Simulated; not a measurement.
# Cl8Sn4, BLYP: a self-consistent calculation at fixed positions

Program: an electronic-structure code (development build), plane waves with its own PAW datasets. The cell is strained, with displaced atoms. It was generated, and needn't be a real material.

## Input

Lengths are in Å, energies in eV and positions fractional. Keys for the starting density, mixing and convergence are left out.

```yaml
crystal:
  lattice:
    - [7.56206, -0.017251, -0.167806]
    - [-0.020381, 9.350059, -0.024647]
    - [-0.095391, -0.011859, 4.311314]
  atoms:
    - { symbol: Cl, position: [0.033203, 0.853877, 0.247013] }
    - { symbol: Cl, position: [0.984697, 0.148702, 0.772732] }
    - { symbol: Cl, position: [0.516595, 0.664855, 0.242174] }
    - { symbol: Cl, position: [0.446881, 0.347375, 0.710531] }
    - { symbol: Cl, position: [0.647723, 0.056809, 0.251231] }
    - { symbol: Cl, position: [0.355795, 0.92602, 0.780587] }
    - { symbol: Cl, position: [0.151721, 0.419881, 0.22953] }
    - { symbol: Cl, position: [0.85434, 0.583352, 0.757074] }
    - { symbol: Sn, position: [0.242058, 0.07848, 0.240101] }
    - { symbol: Sn, position: [0.750857, 0.919187, 0.753248] }
    - { symbol: Sn, position: [0.730665, 0.416472, 0.232552] }
    - { symbol: Sn, position: [0.283729, 0.568945, 0.730175] }
kpoints:
  mp_grid: { grid: [3, 2, 4], shift: [0.5, 0.0, 0.0] }
magnetization:
  spin_polarized: false
scf:
  occupations: { method: fermi_dirac, width: 0.0454 }
  lower_state_search: "off"
hamiltonian:
  pseudopotentials: { kind: paw }
  xc: blyp
basis:
  ecutwfc: 420
```

## Result

- Free energy: -32850.1689 eV per cell, -2737.5141 eV per atom (its zero depends on the PAW datasets)
- Energy extrapolated to zero smearing: -32850.1689 eV per cell
- Valence electrons: 112
- k-points at the start of the run: 14
- Spin: not polarised

Electrons near each atom are the smooth valence density's integral over a sphere (radii in Å: Cl 1.28, Sn 1.40). The spheres may overlap, only waves up to 11 Å⁻¹ are summed, and the values aren't ionic charges.

| Atom | Electrons |
|---|---|
| Cl 1 | 6.21 |
| Cl 2 | 6.21 |
| Cl 3 | 6.20 |
| Cl 4 | 6.26 |
| Cl 5 | 6.27 |
| Cl 6 | 6.25 |
| Cl 7 | 6.23 |
| Cl 8 | 6.19 |
| Sn 9 | 12.00 |
| Sn 10 | 11.97 |
| Sn 11 | 11.87 |
| Sn 12 | 12.06 |

Long-wave Fourier components of the smooth valence density, as the integral over the cell of the density times exp(-iG·r), in electrons:

| h k l | d, Å | Re | Im |
|---|---|---|---|
| 0 1 0 | 9.350 | 1.15 | 0.15 |
| 1 0 0 | 7.556 | -3.28 | -2.07 |
| 1 -1 0 | 5.890 | 6.75 | 2.56 |
| 1 1 0 | 5.864 | 2.31 | -0.33 |
| 0 2 0 | 4.675 | 29.0 | 2.26 |
| 0 0 1 | 4.308 | 2.30 | -0.25 |
| 1 -2 0 | 3.984 | 15.5 | -0.16 |
| 1 2 0 | 3.967 | -18.4 | -1.30 |
| 0 1 -1 | 3.921 | 13.3 | 0.75 |
| 0 1 1 | 3.905 | -9.44 | -1.37 |
| 1 0 -1 | 3.816 | 1.68 | 1.94 |
| 2 0 0 | 3.778 | -25.2 | 1.82 |
| 1 0 1 | 3.673 | 1.63 | 0.47 |
| 1 1 -1 | 3.536 | 19.8 | -3.03 |

This state isn't known to be the ground state.
